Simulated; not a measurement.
# Y2SbSnNi2, PBE0: a self-consistent calculation at fixed positions

Program: an electronic-structure code (development build), plane waves with its own PAW datasets. The cell is a crystal's, with a point defect. It was generated, and needn't be a real material.

## Input

Lengths are in Å, energies in eV and positions fractional. Keys for the starting density, mixing and convergence are left out.

```yaml
crystal:
  lattice:
    - [-3.129928, 6.480401, 3.167005]
    - [3.179042, 0.019695, 3.176729]
    - [3.173052, 3.24892, 0.025685]
  atoms:
    - { symbol: "Y", position: [0.231965, 0.767968, 0.429599] }
    - { symbol: "Y", position: [0.74594, 0.283461, 0.52581] }
    - { symbol: Sb, position: [0.031063, 0.019642, 0.975737] }
    - { symbol: Sn, position: [0.516833, 0.495493, 0.95661] }
    - { symbol: Ni, position: [0.07416, 0.336599, 0.348946] }
    - { symbol: Ni, position: [0.617944, 0.934436, 0.230599] }
kpoints:
  mp_grid: { grid: [2, 3, 3], shift: [0, 0, 0] }
magnetization:
  spin_polarized: false
scf:
  occupations: { method: fermi_dirac }
hamiltonian:
  pseudopotentials: { kind: paw }
  xc: pbe0
basis:
  ecutwfc: 420
```

## Result

The hybrid ran on the mesh above. Its free energy and density were then corrected to a 3×5×5 mesh, by adding the change that a PBE run showed between the two meshes.

- Free energy: -31895.9693 eV per cell, -5315.9949 eV per atom (its zero depends on the PAW datasets)
- Valence electrons: 87
- k-points at the start of the run: 10
- Spin: not polarised

Electrons near each atom are the smooth valence density's integral over a sphere (radii in Å: Y 1.40, Sb 1.40, Sn 1.40, Ni 1.38). The spheres may overlap, only waves up to 11 Å⁻¹ are summed, and the values aren't ionic charges.

| Atom | Electrons |
|---|---|
| Y 1 | 8.95 |
| Y 2 | 9.03 |
| Sb 3 | 13.37 |
| Sn 4 | 12.46 |
| Ni 5 | 18.04 |
| Ni 6 | 17.81 |

Long-wave Fourier components of the smooth valence density, as its integral over the cell times exp(-iG·r), in electrons:

| h k l | d, Å | Re | Im |
|---|---|---|---|
| 1 0 0 | 7.339 | 4.17 | 2.66 |
| 1 0 1 | 3.885 | -8.27 | 2.25 |
| 0 1 1 | 3.842 | 7.62 | -1.79 |
| 0 1 0 | 3.823 | 6.14 | -8.42 |
| 1 1 1 | 3.708 | 11.8 | 29.2 |
| 1 -1 0 | 3.678 | 0.06 | 23.6 |
| 2 0 0 | 3.670 | 16.5 | -34.6 |
| 0 0 1 | 3.668 | 0.36 | -24.5 |
| 2 0 1 | 3.240 | -0.17 | -2.06 |
| 1 -1 -1 | 3.164 | 3.20 | -17.7 |
| 1 1 0 | 3.161 | 3.11 | -7.54 |
| 2 1 1 | 2.951 | -8.34 | -0.55 |
| 2 -1 0 | 2.929 | 1.13 | -0.84 |
| 1 0 -1 | 2.892 | -9.03 | 4.45 |

This state isn't known to be the ground state.
